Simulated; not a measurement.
# Cu2K2Br4O4, r2SCAN: a self-consistent calculation at fixed positions

Program: an electronic-structure code (development build), plane waves with its own PAW datasets. The cell is a known structure type with other elements put in, at an estimated volume. It was generated, and needn't be a real material.

## Input

Lengths are in Å, energies in eV and positions fractional. Keys for the starting density, mixing and convergence are left out.

```yaml
crystal:
  lattice:
    - [0.0, 9.25468393, 0.0]
    - [4.62734197, 0.0, 0.0]
    - [2.31367048, 2.31367048, -5.8234785]
  atoms:
    - { symbol: Cu, position: [0.0, 0.0, 0.0], spin: 1.0 }
    - { symbol: Cu, position: [0.5, 0.0, 0.0], spin: -1.0 }
    - { symbol: K, position: [0.2905, 0.581, 0.838] }
    - { symbol: K, position: [0.7905, 0.581, 0.838] }
    - { symbol: Br, position: [0.133, 0.766, 0.468] }
    - { symbol: Br, position: [0.633, 0.766, 0.468] }
    - { symbol: Br, position: [0.383, 0.266, 0.468] }
    - { symbol: Br, position: [0.883, 0.266, 0.468] }
    - { symbol: O, position: [0.4165, 0.833, 0.334] }
    - { symbol: O, position: [0.9165, 0.833, 0.334] }
    - { symbol: O, position: [0.0795, 0.159, 0.682] }
    - { symbol: O, position: [0.5795, 0.159, 0.682] }
kpoints:
  mp_grid: { grid: [2, 4, 3], shift: [0.5, 0.5, 0.5] }
magnetization:
  spin_polarized: true
scf:
  occupations: { method: fermi_dirac, width: 0.0318 }
hamiltonian:
  pseudopotentials: { kind: paw }
  xc: r2scan
basis:
  ecutwfc: 500
```

## Result

- Free energy: -29781.3314 eV per cell, -2481.7776 eV per atom (its zero depends on the PAW datasets)
- Energy extrapolated to zero smearing: -29781.3301 eV per cell
- Valence electrons: 108
- k-points at the start of the run: 12
- Spin: collinear
- Total spin moment of the cell: about -5.0 μB

Electrons near each atom are the smooth valence density's integral over a sphere (radii in Å: Cu 1.40, K 1.40, Br 1.40, O 0.95). The spheres may overlap, only waves up to 11 Å⁻¹ are summed, and the values aren't ionic charges. The spin moments are the program's own, from other spheres that don't overlap.

| Atom | Electrons | Spin moment, μB |
|---|---|---|
| Cu 1 | 18.69 | -0.20 |
| Cu 2 | 18.69 | -0.13 |
| K 3 | 7.82 | 0.00 |
| K 4 | 7.82 | 0.00 |
| Br 5 | 5.93 | -0.31 |
| Br 6 | 5.93 | -0.32 |
| Br 7 | 5.93 | -0.31 |
| Br 8 | 5.95 | -0.57 |
| O 9 | 5.42 | 0.21 |
| O 10 | 5.42 | -0.90 |
| O 11 | 5.40 | -0.88 |
| O 12 | 5.40 | -0.87 |

Long-wave Fourier components of the smooth valence density, as its integral over the cell times exp(-iG·r), in electrons:

| h k l | d, Å | Re | Im |
|---|---|---|---|
| 0 0 1 | 5.824 | 10.5 | 8.64 |
| 2 0 0 | 4.300 | 32.4 | 6.46 |
| 0 1 0 | 4.300 | 32.4 | 6.43 |
| 0 1 1 | 4.300 | 32.4 | -6.43 |
| 2 0 1 | 4.300 | 32.4 | -6.46 |
| 1 1 0 | 3.652 | 0.02 | 0.00 |
| 1 -1 -1 | 3.652 | 0.02 | 0.00 |
| 2 1 1 | 3.272 | 46.3 | 0.00 |
| 2 -1 0 | 3.272 | 46.3 | 0.00 |
| 1 0 2 | 3.131 | 0.03 | 0.01 |
| 1 1 2 | 3.094 | 0.00 | -0.03 |
| 1 -1 1 | 3.094 | 0.00 | -0.03 |
| 3 0 1 | 3.058 | 0.04 | -0.04 |
| 2 0 -1 | 2.974 | 11.3 | 8.67 |

This state isn't known to be the ground state.
